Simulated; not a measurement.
# K3AlF6, r2SCAN: a self-consistent calculation at fixed positions

Program: an electronic-structure code (development build), plane waves with its own PAW datasets. The cell is a known structure type with other elements put in, then strained and with its atoms displaced. It was generated, and needn't be a real material.

## Input

Lengths are in Å, energies in eV and positions fractional. Keys for the starting density, mixing and convergence are left out.

```yaml
crystal:
  lattice:
    - [0.017484, 4.134428, 4.14976]
    - [4.155069, -0.027451, 4.194696]
    - [4.100058, 4.124353, 0.02756]
  atoms:
    - { symbol: K, position: [0.252421, 0.242375, 0.250728] }
    - { symbol: K, position: [0.745295, 0.76288, 0.750323] }
    - { symbol: K, position: [0.505386, 0.485385, 0.501263] }
    - { symbol: Al, position: [0.996066, 0.994351, 0.992804] }
    - { symbol: F, position: [0.787249, 0.217039, 0.222564] }
    - { symbol: F, position: [0.213992, 0.787617, 0.212022] }
    - { symbol: F, position: [0.206123, 0.779981, 0.783526] }
    - { symbol: F, position: [0.768906, 0.226317, 0.775671] }
    - { symbol: F, position: [0.22264, 0.215569, 0.777927] }
    - { symbol: F, position: [0.795699, 0.761378, 0.221333] }
kpoints:
  mp_grid: { grid: [4, 4, 4], shift: [0.0, 0.5, 0.5] }
magnetization:
  spin_polarized: false
scf:
  occupations: { method: fermi_dirac }
  lower_state_search: "off"
hamiltonian:
  pseudopotentials: { kind: paw }
  xc: r2scan
basis:
  ecutwfc: 500
```

## Result

- Free energy: -10042.6244 eV per cell, -1004.2624 eV per atom (its zero depends on the PAW datasets)
- Energy extrapolated to zero smearing: -10042.6244 eV per cell
- Valence electrons: 72
- k-points at the start of the run: 32
- Spin: not polarised

Electrons near each atom are the smooth valence density's integral over a sphere (radii in Å: K 1.40, Al 1.40, F 0.96). The spheres may overlap, only waves up to 11 Å⁻¹ are summed, and the values aren't ionic charges.

| Atom | Electrons |
|---|---|
| K 1 | 7.81 |
| K 2 | 7.81 |
| K 3 | 8.14 |
| Al 4 | 4.57 |
| F 5 | 6.79 |
| F 6 | 6.80 |
| F 7 | 6.82 |
| F 8 | 6.80 |
| F 9 | 6.79 |
| F 10 | 6.80 |

Long-wave Fourier components of the smooth valence density, as the integral over the cell of the density times exp(-iG·r), in electrons:

| h k l | d, Å | Re | Im |
|---|---|---|---|
| 0 1 0 | 4.830 | 2.21 | -0.54 |
| 1 1 1 | 4.787 | 0.43 | -0.07 |
| 1 0 0 | 4.760 | 2.56 | 0.26 |
| 0 0 1 | 4.745 | 1.73 | 0.14 |
| 1 1 0 | 4.158 | 8.20 | 0.88 |
| 1 0 1 | 4.143 | 8.20 | -2.01 |
| 0 1 1 | 4.118 | 8.25 | 1.86 |
| 1 2 1 | 2.952 | 5.46 | -0.61 |
| 0 1 -1 | 2.941 | 5.68 | 0.79 |
| 1 -1 0 | 2.934 | 5.92 | -2.94 |
| 2 1 1 | 2.929 | 5.85 | -0.23 |
| 1 1 2 | 2.908 | 5.53 | -0.48 |
| 1 0 -1 | 2.901 | 6.12 | 0.34 |
| 1 2 0 | 2.521 | -6.37 | -1.02 |

This state isn't known to be the ground state.
